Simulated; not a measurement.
# Ga2Pt2O4Cl6Br, BLYP: a self-consistent calculation at fixed positions

Program: an electronic-structure code (development build), plane waves with its own PAW datasets. The cell is a crystal's, with a point defect. It was generated, and needn't be a real material.

## Input

Lengths are in Å, energies in eV and positions fractional. Keys for the starting density, mixing and convergence are left out.

```yaml
crystal:
  lattice:
    - [6.482232, 0.010625, -0.104575]
    - [-2.527007, 7.186434, 0.0856]
    - [-2.468067, -1.393762, 7.838771]
  atoms:
    - { symbol: Ga, position: [0.298364, 0.803277, 0.153496] }
    - { symbol: Ga, position: [0.712236, 0.20801, 0.847065] }
    - { symbol: Pt, position: [0.388567, 0.754254, 0.771144] }
    - { symbol: Pt, position: [0.619805, 0.244596, 0.236121] }
    - { symbol: O, position: [0.379804, 0.765301, 0.967482] }
    - { symbol: O, position: [0.616616, 0.239406, 0.03511] }
    - { symbol: O, position: [0.593525, 0.944607, 0.772759] }
    - { symbol: O, position: [0.416974, 0.063606, 0.229732] }
    - { symbol: Cl, position: [0.45905, 0.673999, 0.350451] }
    - { symbol: Cl, position: [0.536495, 0.32824, 0.651418] }
    - { symbol: Cl, position: [0.914451, 0.709834, 0.089772] }
    - { symbol: Cl, position: [0.089297, 0.285632, 0.926968] }
    - { symbol: Cl, position: [0.072116, 0.803735, 0.642248] }
    - { symbol: Cl, position: [0.920313, 0.196468, 0.358666] }
    - { symbol: Br, position: [0.763982, 0.003369, 0.557223] }
kpoints:
  mp_grid: { grid: [3, 3, 3], shift: [0.0, 0.0, 0.5] }
magnetization:
  spin_polarized: false
scf:
  occupations: { method: fermi_dirac }
  lower_state_search: "off"
hamiltonian:
  pseudopotentials: { kind: paw }
  xc: blyp
basis:
  ecutwfc: 420
```

## Result

- Free energy: -44251.3748 eV per cell, -2950.0917 eV per atom (its zero depends on the PAW datasets)
- Energy extrapolated to zero smearing: -44251.2868 eV per cell
- Valence electrons: 135
- k-points at the start of the run: 14
- Spin: not polarised

Electrons near each atom are the smooth valence density's integral over a sphere (radii in Å: Ga 1.40, Pt 1.40, O 0.95, Cl 1.28, Br 1.40). The spheres may overlap, only waves up to 11 Å⁻¹ are summed, and the values aren't ionic charges.

| Atom | Electrons |
|---|---|
| Ga 1 | 12.84 |
| Ga 2 | 12.75 |
| Pt 3 | 18.61 |
| Pt 4 | 18.98 |
| O 5 | 5.99 |
| O 6 | 5.94 |
| O 7 | 6.04 |
| O 8 | 6.20 |
| Cl 9 | 6.28 |
| Cl 10 | 6.25 |
| Cl 11 | 6.19 |
| Cl 12 | 6.22 |
| Cl 13 | 6.29 |
| Cl 14 | 6.45 |
| Br 15 | 6.05 |

Long-wave Fourier components of the smooth valence density, as its integral over the cell times exp(-iG·r), in electrons:

| h k l | d, Å | Re | Im |
|---|---|---|---|
| 0 0 1 | 7.806 | 20.1 | 1.51 |
| 0 1 0 | 7.087 | 20.7 | -0.62 |
| 0 1 -1 | 5.754 | 12.6 | -1.23 |
| 1 0 0 | 5.738 | -36.8 | 6.35 |
| 1 0 -1 | 5.655 | -7.61 | -5.80 |
| 1 -1 0 | 5.557 | -52.6 | 5.61 |
| 1 -1 -1 | 5.039 | 0.20 | -5.40 |
| 0 1 1 | 4.854 | -12.5 | 1.57 |
| 1 -1 1 | 4.146 | -40.1 | -2.33 |
| 1 0 1 | 4.006 | -6.99 | -4.19 |
| 1 1 -1 | 3.985 | 0.20 | -5.90 |
| 1 0 -2 | 3.923 | 35.9 | 2.79 |
| 0 0 2 | 3.903 | -29.6 | -2.03 |
| 1 1 0 | 3.829 | 36.2 | 3.24 |

This state isn't known to be the ground state.
